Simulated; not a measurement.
# Li2SnCu, PBE with spin-orbit coupling: a self-consistent calculation at fixed positions

Program: an electronic-structure code (development build), plane waves with its own PAW datasets. The cell is strained, with displaced atoms. It was generated, and needn't be a real material.

## Input

Lengths are in Å, energies in eV and positions fractional. Keys for the starting density, mixing and convergence are left out.

```yaml
crystal:
  lattice:
    - [0.070647, 3.181609, 3.115061]
    - [3.143488, 0.050174, 3.135534]
    - [3.167304, 3.225898, 0.026358]
  atoms:
    - { symbol: Li, position: [0.496866, 0.503631, 0.46642] }
    - { symbol: Sn, position: [0.041815, 0.034834, 0.994252] }
    - { symbol: Cu, position: [0.746745, 0.718028, 0.752158], spin: 1, spin_axis: [0.70058, 0.71355, 0.00583] }
    - { symbol: Li, position: [0.238708, 0.300069, 0.25917] }
kpoints:
  mp_grid: { grid: [5, 5, 5], shift: [0.5, 0.5, 0.0] }
magnetization:
  noncollinear: true
  spin_orbit: true
scf:
  occupations: { method: fermi_dirac, width: 0.0321 }
hamiltonian:
  pseudopotentials: { kind: paw_fr }
  xc: pbe
basis:
  ecutwfc: 420
```

## Result

- Free energy: -13062.2707 eV per cell, -3265.5677 eV per atom (its zero depends on the PAW datasets)
- Energy extrapolated to zero smearing: -13062.2678 eV per cell
- Valence electrons: 39
- k-points at the start of the run: 125
- Spin: spinor wavefunctions, with every site's spin moment under 0.01 μB

Electrons near each atom are the smooth valence density's integral over a sphere (radii in Å: Li 1.40, Sn 1.40, Cu 1.40). The spheres may overlap, only waves up to 11 Å⁻¹ are summed, and the values aren't ionic charges.

| Atom | Electrons |
|---|---|
| Li 1 | 2.80 |
| Sn 2 | 12.46 |
| Cu 3 | 18.60 |
| Li 4 | 2.91 |

Long-wave Fourier components of the smooth valence density, as the integral over the cell of the density times exp(-iG·r), in electrons:

| h k l | d, Å | Re | Im |
|---|---|---|---|
| 1 1 1 | 3.678 | 10.5 | -18.0 |
| 0 0 1 | 3.637 | 7.55 | 13.6 |
| 0 1 0 | 3.602 | 3.33 | 11.4 |
| 1 0 0 | 3.570 | 6.81 | 11.1 |
| 1 0 1 | 3.178 | -6.64 | -1.60 |
| 0 1 1 | 3.119 | -6.17 | -3.23 |
| 1 1 0 | 3.112 | -6.91 | -6.71 |
| 1 1 2 | 2.260 | 20.6 | 0.07 |
| 2 1 1 | 2.225 | 19.5 | -1.10 |
| 0 1 -1 | 2.222 | 20.7 | 0.37 |
| 1 2 1 | 2.220 | 18.7 | 0.62 |
| 1 -1 0 | 2.193 | 20.7 | -1.78 |
| 1 0 -1 | 2.187 | 20.7 | -1.38 |
| 2 1 2 | 1.929 | -0.23 | 5.64 |

This state isn't known to be the ground state.
